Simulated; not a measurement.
# Br6Zn2, a composed functional: a self-consistent calculation at fixed positions

Program: an electronic-structure code (development build), plane waves with its own PAW datasets. The cell is a known structure type with other elements put in, at an estimated volume. It was generated, and needn't be a real material.

## Input

Lengths are in Å, energies in eV and positions fractional. Keys for the starting density, mixing and convergence are left out.

```yaml
crystal:
  lattice:
    - [6.427529, 0.0, 0.0]
    - [-3.213764, 5.566411, 0.0]
    - [-3.213764, 1.85547, 6.162282]
  atoms:
    - { symbol: Br, position: [0.7321, 0.9209, 0.2391] }
    - { symbol: Br, position: [0.0791, 0.5721, 0.2391] }
    - { symbol: Br, position: [0.4279, 0.2679, 0.2391] }
    - { symbol: Br, position: [0.2679, 0.0791, 0.7609] }
    - { symbol: Br, position: [0.9209, 0.4279, 0.7609] }
    - { symbol: Br, position: [0.5721, 0.7321, 0.7609] }
    - { symbol: Zn, position: [0.3336, 0.6664, 0.0008] }
    - { symbol: Zn, position: [0.6664, 0.3336, 0.9992] }
kpoints:
  mp_grid: { grid: [4, 4, 3], shift: [0.5, 0.5, 0.0] }
magnetization:
  spin_polarized: false
scf:
  occupations: { method: fermi_dirac, width: 0.1227 }
  lower_state_search: "off"
hamiltonian:
  pseudopotentials: { kind: paw }
  xc: { exchange: { rpbe: 0.49, b88: 0.51 }, correlation: vwn5 }
basis:
  ecutwfc: 420
```

## Result

- Free energy: -23717.3516 eV per cell, -2964.6689 eV per atom (its zero depends on the PAW datasets)
- Energy extrapolated to zero smearing: -23717.0803 eV per cell
- Valence electrons: 66
- k-points at the start of the run: 24
- Spin: not polarised

Electrons near each atom are the smooth valence density's integral over a sphere (radii in Å: Br 1.40, Zn 1.40). The spheres may overlap, only waves up to 11 Å⁻¹ are summed, and the values aren't ionic charges.

| Atom | Electrons |
|---|---|
| Br 1 | 6.05 |
| Br 2 | 6.05 |
| Br 3 | 6.05 |
| Br 4 | 6.05 |
| Br 5 | 6.05 |
| Br 6 | 6.05 |
| Zn 7 | 11.20 |
| Zn 8 | 11.20 |

Long-wave Fourier components of the smooth valence density, as its integral over the cell times exp(-iG·r), in electrons:

| h k l | d, Å | Re | Im |
|---|---|---|---|
| 0 0 1 | 6.162 | 23.8 | 0.00 |
| 1 0 0 | 5.330 | -11.8 | 0.00 |
| 1 -1 -1 | 5.330 | -11.8 | 0.00 |
| 0 1 0 | 5.330 | -11.8 | 0.00 |
| 1 0 -1 | 4.769 | -10.8 | 0.00 |
| 0 1 1 | 4.769 | -10.8 | 0.00 |
| 1 -1 0 | 4.769 | -10.8 | 0.00 |
| 1 -1 -2 | 3.556 | -8.63 | 0.00 |
| 1 0 1 | 3.556 | -8.63 | 0.00 |
| 0 1 -1 | 3.556 | -8.63 | 0.00 |
| 2 -1 -1 | 3.214 | 7.79 | 0.00 |
| 1 1 0 | 3.214 | 7.79 | 0.00 |
| 1 -2 -1 | 3.214 | 7.79 | 0.00 |
| 0 0 2 | 3.081 | -0.71 | 0.00 |

This state isn't known to be the ground state.
